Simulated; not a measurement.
# O7Be4TlHoInAg2, PBE: a self-consistent calculation at fixed positions

Program: an electronic-structure code (development build), plane waves with its own PAW datasets. The cell is a stack of two films. It was generated, and needn't be a real material.

## Input

Lengths are in Å, energies in eV and positions fractional. Keys for the starting density, mixing and convergence are left out.

```yaml
crystal:
  lattice:
    - [5.016365, -0.082014, -0.046742]
    - [2.579209, -4.463346, 0.039133]
    - [-0.079311, -0.122464, 8.540546]
  atoms:
    - { symbol: O, position: [0.616347, 0.438853, 0.185046] }
    - { symbol: O, position: [0.770076, 0.07567, 0.459781] }
    - { symbol: O, position: [0.806941, 0.59236, 0.457102] }
    - { symbol: O, position: [0.095514, 0.406845, 0.171455] }
    - { symbol: O, position: [0.088955, 0.978113, 0.170928] }
    - { symbol: O, position: [0.614765, 0.96295, 0.157609] }
    - { symbol: O, position: [0.250012, 0.60744, 0.446292] }
    - { symbol: Be, position: [0.435226, 0.319296, 0.097351] }
    - { symbol: Be, position: [0.927086, 0.305962, 0.110111] }
    - { symbol: Be, position: [0.457132, 0.785982, 0.113253] }
    - { symbol: Be, position: [0.624082, 0.436432, 0.374633] }
    - { symbol: Tl, position: [0.929139, 0.780261, 0.315833] }
    - { symbol: Ho, position: [0.826897, 0.694344, 0.936571] }
    - { symbol: In, position: [0.089614, 0.084168, 0.730036] }
    - { symbol: Ag, position: [0.797658, 0.750693, 0.633964] }
    - { symbol: Ag, position: [0.472632, 0.425599, 0.831264] }
kpoints:
  mp_grid: { grid: [4, 4, 2], shift: [0.0, 0.0, 0.0] }
magnetization:
  spin_polarized: false
scf:
  occupations: { method: methfessel_paxton, width: 0.0889 }
  lower_state_search: "off"
hamiltonian:
  pseudopotentials: { kind: paw }
  xc: pbe
basis:
  ecutwfc: 420
```

## Result

- Free energy: -47871.1709 eV per cell, -2991.9482 eV per atom (its zero depends on the PAW datasets)
- Energy extrapolated to zero smearing: -47871.1657 eV per cell
- Valence electrons: 135
- k-points at the start of the run: 20
- Spin: not polarised

Electrons near each atom are the smooth valence density's integral over a sphere (radii in Å: O 0.95, Be 1.31, Tl 1.40, Ho 1.40, In 1.40, Ag 1.40). The spheres may overlap, only waves up to 11 Å⁻¹ are summed, and the values aren't ionic charges.

| Atom | Electrons |
|---|---|
| O 1 | 6.03 |
| O 2 | 5.81 |
| O 3 | 6.06 |
| O 4 | 5.98 |
| O 5 | 5.86 |
| O 6 | 5.97 |
| O 7 | 5.83 |
| Be 8 | 4.24 |
| Be 9 | 6.63 |
| Be 10 | 4.29 |
| Be 11 | 3.87 |
| Tl 12 | 13.39 |
| Ho 13 | 19.32 |
| In 14 | 11.34 |
| Ag 15 | 18.87 |
| Ag 16 | 18.13 |

Long-wave Fourier components of the smooth valence density, as its integral over the cell times exp(-iG·r), in electrons:

| h k l | d, Å | Re | Im |
|---|---|---|---|
| 0 0 1 | 8.537 | 5.65 | 7.96 |
| 1 1 0 | 4.424 | -13.6 | 18.9 |
| 0 1 0 | 4.419 | -13.7 | 27.7 |
| 1 0 0 | 4.301 | 15.1 | 31.8 |
| 0 0 2 | 4.268 | -11.2 | 3.18 |
| 0 1 1 | 3.972 | -9.13 | -12.7 |
| 1 1 -1 | 3.932 | -5.22 | -3.05 |
| 1 1 1 | 3.924 | 1.05 | -6.45 |
| 1 0 -1 | 3.889 | -5.90 | 3.34 |
| 0 1 -1 | 3.879 | -7.31 | -1.47 |
| 1 0 1 | 3.795 | -12.6 | -9.65 |
| 0 1 2 | 3.115 | -8.52 | -4.21 |
| 1 0 -2 | 3.077 | 0.27 | 20.2 |
| 1 1 -2 | 3.075 | -0.97 | -7.52 |

This state isn't known to be the ground state.
